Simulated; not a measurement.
# Si2O7ErLi2, r2SCAN: a self-consistent calculation at fixed positions

Program: an electronic-structure code (development build), plane waves with its own PAW datasets. The cell is a known structure type with other elements put in, then strained and with its atoms displaced. It was generated, and needn't be a real material.

## Input

Lengths are in Å, energies in eV and positions fractional. Keys for the starting density, mixing and convergence are left out.

```yaml
crystal:
  lattice:
    - [0.058442, 3.788715, -0.020841]
    - [3.836615, 0.058442, 0.074302]
    - [1.776347, 1.971594, -8.777063]
  atoms:
    - { symbol: Si, position: [0.397559, 0.399355, 0.237322] }
    - { symbol: Si, position: [0.591284, 0.607743, 0.772714] }
    - { symbol: O, position: [0.281104, 0.293687, 0.436469] }
    - { symbol: O, position: [0.72151, 0.718666, 0.553925] }
    - { symbol: O, position: [0.616691, 0.095559, 0.797536] }
    - { symbol: O, position: [0.111508, 0.602333, 0.79387] }
    - { symbol: O, position: [0.41237, 0.915584, 0.192522] }
    - { symbol: O, position: [0.892206, 0.400403, 0.198354] }
    - { symbol: Er, position: [0.997127, 0.004686, 0.992389] }
    - { symbol: O, position: [0.495297, 0.509393, 0.998525] }
    - { symbol: Li, position: [0.750944, 0.27193, 0.494832] }
    - { symbol: Li, position: [0.252785, 0.753671, 0.502756] }
kpoints:
  mp_grid: { grid: [5, 5, 2], shift: [0.0, 0.0, 0.0] }
magnetization:
  spin_polarized: false
scf:
  occupations: { method: gaussian, width: 0.0223 }
  lower_state_search: standard
hamiltonian:
  pseudopotentials: { kind: paw }
  xc: r2scan
basis:
  ecutwfc: 500
```

## Result

- Free energy: -17775.1600 eV per cell, -1481.2633 eV per atom (its zero depends on the PAW datasets)
- Energy extrapolated to zero smearing: -17775.1571 eV per cell
- Valence electrons: 78
- k-points at the start of the run: 26
- Spin: not polarised

Electrons near each atom are the smooth valence density's integral over a sphere (radii in Å: Si 1.40, O 0.95, Er 1.40, Li 1.40). The spheres may overlap, only waves up to 11 Å⁻¹ are summed, and the values aren't ionic charges.

| Atom | Electrons |
|---|---|
| Si 1 | 4.51 |
| Si 2 | 4.43 |
| O 3 | 5.75 |
| O 4 | 5.67 |
| O 5 | 5.71 |
| O 6 | 5.75 |
| O 7 | 5.69 |
| O 8 | 5.72 |
| Er 9 | 19.70 |
| O 10 | 5.68 |
| Li 11 | 3.69 |
| Li 12 | 3.63 |

Long-wave Fourier components of the smooth valence density, as its integral over the cell times exp(-iG·r), in electrons:

| h k l | d, Å | Re | Im |
|---|---|---|---|
| 0 0 1 | 8.798 | 17.8 | 0.84 |
| 0 0 2 | 4.399 | 14.3 | 1.60 |
| 0 1 0 | 3.776 | 6.78 | -0.25 |
| 0 1 1 | 3.715 | 7.83 | 0.50 |
| 1 0 1 | 3.712 | 7.79 | 1.43 |
| 1 0 0 | 3.693 | 6.74 | 0.72 |
| 0 1 -1 | 3.268 | 18.2 | -1.17 |
| 1 0 2 | 3.199 | 16.2 | 1.51 |
| 1 0 -1 | 3.165 | 15.3 | -0.87 |
| 0 1 2 | 3.153 | 15.8 | 1.19 |
| 0 0 3 | 2.933 | -3.98 | 0.56 |
| 1 1 1 | 2.737 | 6.99 | 1.33 |
| 1 -1 0 | 2.653 | 6.73 | 1.58 |
| 0 1 -2 | 2.644 | 2.68 | -0.23 |

This state isn't known to be the ground state.
